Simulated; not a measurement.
# Li4Ag4Rh, a composed functional: a self-consistent calculation at fixed positions

Program: an electronic-structure code (development build), plane waves with its own PAW datasets. The cell is a known structure type with other elements put in, at an estimated volume. It was generated, and needn't be a real material.

## Input

Lengths are in Å, energies in eV and positions fractional. Keys for the starting density, mixing and convergence are left out.

```yaml
crystal:
  lattice:
    - [0.0, 0.0, 4.869373]
    - [3.751773, -3.751773, 2.434687]
    - [3.751773, 3.751773, -2.434687]
  atoms:
    - { symbol: Li, position: [0.211, 0.184, 0.606] }
    - { symbol: Li, position: [0.395, 0.394, 0.184] }
    - { symbol: Li, position: [0.789, 0.816, 0.394] }
    - { symbol: Li, position: [0.605, 0.606, 0.816] }
    - { symbol: Ag, position: [0.292, 0.774, 0.358] }
    - { symbol: Ag, position: [0.066, 0.642, 0.774] }
    - { symbol: Ag, position: [0.708, 0.226, 0.642] }
    - { symbol: Ag, position: [0.934, 0.358, 0.226] }
    - { symbol: Rh, position: [0.0, 0.0, 0.0] }
kpoints:
  mp_grid: { grid: [3, 2, 2], shift: [0, 0, 0] }
magnetization:
  spin_polarized: false
scf:
  occupations: { method: fermi_dirac }
hamiltonian:
  pseudopotentials: { kind: paw }
  xc:
    exchange: pbe
    correlation: pbe
    exx: { coeff: 0.336, omega: 0.27 }
basis:
  ecutwfc: 420
```

## Result

The hybrid ran on the mesh above. Its free energy and density were then corrected to a 5×4×4 mesh, by adding the change that a PBE run showed between the two meshes.

- Free energy: -37598.2815 eV per cell, -4177.5868 eV per atom (its zero depends on the PAW datasets)
- Valence electrons: 105
- k-points at the start of the run: 8
- Spin: not polarised

Electrons near each atom are the smooth valence density's integral over a sphere (radii in Å: Li 1.40, Ag 1.40, Rh 1.40). The spheres may overlap, only waves up to 11 Å⁻¹ are summed, and the values aren't ionic charges.

| Atom | Electrons |
|---|---|
| Li 1 | 3.20 |
| Li 2 | 3.20 |
| Li 3 | 3.20 |
| Li 4 | 3.20 |
| Ag 5 | 18.42 |
| Ag 6 | 18.43 |
| Ag 7 | 18.42 |
| Ag 8 | 18.43 |
| Rh 9 | 17.08 |

Long-wave Fourier components of the smooth valence density, as its integral over the cell times exp(-iG·r), in electrons:

| h k l | d, Å | Re | Im |
|---|---|---|---|
| 0 1 0 | 5.306 | -2.99 | 0.00 |
| 0 0 1 | 5.306 | -3.00 | 0.00 |
| 1 0 0 | 4.085 | 30.6 | 0.00 |
| 1 0 -1 | 4.085 | 30.6 | 0.00 |
| 1 1 0 | 4.085 | 30.6 | 0.00 |
| 1 1 -1 | 4.085 | 30.6 | 0.00 |
| 0 1 1 | 3.752 | 4.57 | 0.00 |
| 0 1 -1 | 3.752 | 4.58 | 0.00 |
| 1 0 1 | 2.763 | 7.05 | 0.00 |
| 1 1 1 | 2.763 | -27.6 | 0.00 |
| 1 2 0 | 2.763 | 7.05 | 0.00 |
| 1 -1 0 | 2.763 | -27.6 | 0.00 |
| 1 -1 -1 | 2.763 | 7.02 | 0.00 |
| 1 0 -2 | 2.763 | -27.6 | 0.00 |

This state isn't known to be the ground state.
